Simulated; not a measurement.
# P2Tl2O7, r2SCAN: a self-consistent calculation at fixed positions

Program: an electronic-structure code (development build), plane waves with its own PAW datasets. The cell is a crystal's, with a point defect. It was generated, and needn't be a real material.

## Input

Lengths are in Å, energies in eV and positions fractional. Keys for the starting density, mixing and convergence are left out.

```yaml
crystal:
  lattice:
    - [2.675051, 3.947257, -0.00463]
    - [2.676748, -3.9484, -0.009799]
    - [0.018911, -0.004563, -7.001789]
  atoms:
    - { symbol: P, position: [0.364325, 0.642249, 0.75379] }
    - { symbol: P, position: [0.642957, 0.356154, 0.250429] }
    - { symbol: Tl, position: [0.002802, 0.003692, 0.994959] }
    - { symbol: Tl, position: [0.005145, 0.005196, 0.502581] }
    - { symbol: O, position: [0.704567, 0.766036, 0.752146] }
    - { symbol: O, position: [0.296516, 0.230292, 0.251904] }
    - { symbol: O, position: [0.764255, 0.702348, 0.249084] }
    - { symbol: O, position: [0.232829, 0.285625, 0.752584] }
    - { symbol: O, position: [0.251972, 0.757993, 0.931676] }
    - { symbol: O, position: [0.750884, 0.245273, 0.07198] }
    - { symbol: O, position: [0.238464, 0.751391, 0.570925] }
kpoints:
  mp_grid: { grid: [4, 4, 3], shift: [0.5, 0.5, 0.0] }
magnetization:
  spin_polarized: false
scf:
  occupations: { method: gaussian, width: 0.0878 }
  lower_state_search: "off"
hamiltonian:
  pseudopotentials: { kind: paw }
  xc: r2scan
total_charge: -1
basis:
  ecutwfc: 500
```

## Result

- Free energy: -28404.8011 eV per cell, -2582.2546 eV per atom (its zero depends on the PAW datasets)
- Energy extrapolated to zero smearing: -28404.7981 eV per cell
- Valence electrons: 79
- k-points at the start of the run: 24
- Spin: not polarised

Electrons near each atom are the smooth valence density's integral over a sphere (radii in Å: P 1.39, Tl 1.40, O 0.95). The spheres may overlap, only waves up to 11 Å⁻¹ are summed, and the values aren't ionic charges.

| Atom | Electrons |
|---|---|
| P 1 | 9.58 |
| P 2 | 8.57 |
| Tl 3 | 11.60 |
| Tl 4 | 11.59 |
| O 5 | 6.01 |
| O 6 | 5.96 |
| O 7 | 5.94 |
| O 8 | 5.94 |
| O 9 | 6.00 |
| O 10 | 6.00 |
| O 11 | 5.97 |

Long-wave Fourier components of the smooth valence density, as its integral over the cell times exp(-iG·r), in electrons:

| h k l | d, Å | Re | Im |
|---|---|---|---|
| 0 0 1 | 7.002 | 5.25 | 2.74 |
| 0 1 0 | 4.431 | 14.1 | 4.49 |
| 1 0 0 | 4.429 | 13.4 | -5.45 |
| 1 -1 0 | 3.948 | 19.7 | -0.71 |
| 0 1 1 | 3.753 | -10.2 | -3.42 |
| 1 0 1 | 3.749 | 9.97 | 5.07 |
| 1 0 -1 | 3.737 | -10.9 | 3.87 |
| 0 1 -1 | 3.735 | 10.6 | -4.87 |
| 0 0 2 | 3.501 | 1.59 | -3.05 |
| 1 -1 -1 | 3.441 | 6.47 | 1.67 |
| 1 -1 1 | 3.437 | -15.0 | -0.85 |
| 0 1 2 | 2.754 | 12.7 | 2.64 |
| 1 0 2 | 2.752 | 19.3 | -3.42 |
| 1 0 -2 | 2.741 | 12.6 | -2.87 |

This state isn't known to be the ground state.
